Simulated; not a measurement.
# Tm10La3H2, PBE: a self-consistent calculation at fixed positions

Program: an electronic-structure code (development build), plane waves with its own PAW datasets. The cell is a known structure type with other elements put in, then strained and with its atoms displaced. It was generated, and needn't be a real material.

## Input

Lengths are in Å, energies in eV and positions fractional. Keys for the starting density, mixing and convergence are left out.

```yaml
crystal:
  lattice:
    - [4.642578, 4.76396, -0.039063]
    - [4.825564, -4.94776, -0.078245]
    - [3.757976, -0.103105, -7.727354]
  atoms:
    - { symbol: Tm, position: [0.666574, 0.693327, 0.512566] }
    - { symbol: Tm, position: [0.317442, 0.349846, 0.439684] }
    - { symbol: Tm, position: [0.911789, 0.932362, 0.689851] }
    - { symbol: Tm, position: [0.073191, 0.071295, 0.302493] }
    - { symbol: La, position: [0.274856, 0.738059, 0.49485] }
    - { symbol: La, position: [0.743421, 0.251189, 0.509345] }
    - { symbol: Tm, position: [0.385706, 0.880242, 0.794774] }
    - { symbol: Tm, position: [0.121794, 0.599814, 0.185984] }
    - { symbol: Tm, position: [0.631319, 0.167731, 0.202846] }
    - { symbol: Tm, position: [0.864727, 0.408026, 0.768273] }
    - { symbol: La, position: [0.9734, 0.005828, 0.007437] }
    - { symbol: H, position: [0.605723, 0.637855, 0.815265] }
    - { symbol: H, position: [0.369278, 0.365525, 0.177589] }
    - { symbol: Tm, position: [0.651901, 0.63118, 0.104771] }
    - { symbol: Tm, position: [0.308594, 0.365874, 0.904083] }
kpoints:
  mp_grid: { grid: [3, 3, 3], shift: [0.5, 0.5, 0.5] }
magnetization:
  spin_polarized: false
scf:
  occupations: { method: fermi_dirac }
  lower_state_search: "off"
hamiltonian:
  pseudopotentials: { kind: paw }
  xc: pbe
basis:
  ecutwfc: 420
```

## Result

- Free energy: -147891.2230 eV per cell, -9859.4149 eV per atom (its zero depends on the PAW datasets)
- Energy extrapolated to zero smearing: -147889.7247 eV per cell
- Valence electrons: 265
- k-points at the start of the run: 14
- Spin: not polarised

Electrons near each atom are the smooth valence density's integral over a sphere (radii in Å: Tm 1.40, La 1.40, H 0.66). The spheres may overlap, only waves up to 11 Å⁻¹ are summed, and the values aren't ionic charges.

| Atom | Electrons |
|---|---|
| Tm 1 | 21.16 |
| Tm 2 | 21.18 |
| Tm 3 | 21.21 |
| Tm 4 | 21.20 |
| La 5 | 8.64 |
| La 6 | 8.66 |
| Tm 7 | 21.01 |
| Tm 8 | 21.04 |
| Tm 9 | 21.09 |
| Tm 10 | 21.02 |
| La 11 | 8.68 |
| H 12 | 0.65 |
| H 13 | 0.69 |
| Tm 14 | 21.00 |
| Tm 15 | 20.94 |

Long-wave Fourier components of the smooth valence density, as its integral over the cell times exp(-iG·r), in electrons:

| h k l | d, Å | Re | Im |
|---|---|---|---|
| 0 0 1 | 7.680 | -7.09 | -6.11 |
| 0 1 0 | 6.478 | -11.7 | -1.40 |
| 1 0 0 | 6.282 | 2.29 | 2.59 |
| 0 1 1 | 6.109 | -24.5 | 4.22 |
| 1 0 1 | 5.903 | -10.1 | -3.73 |
| 1 -1 0 | 4.853 | 32.6 | 10.6 |
| 1 1 1 | 4.701 | 25.9 | -4.22 |
| 0 1 -1 | 4.272 | 3.71 | -9.11 |
| 1 1 0 | 4.230 | 5.43 | 0.56 |
| 1 0 -1 | 4.230 | 5.15 | -7.35 |
| 1 -1 -1 | 4.117 | -15.7 | 4.51 |
| 1 -1 1 | 4.089 | -23.3 | -13.2 |
| 0 1 2 | 3.963 | 6.95 | 11.6 |
| 1 0 2 | 3.893 | 20.4 | -11.8 |

This state isn't known to be the ground state.
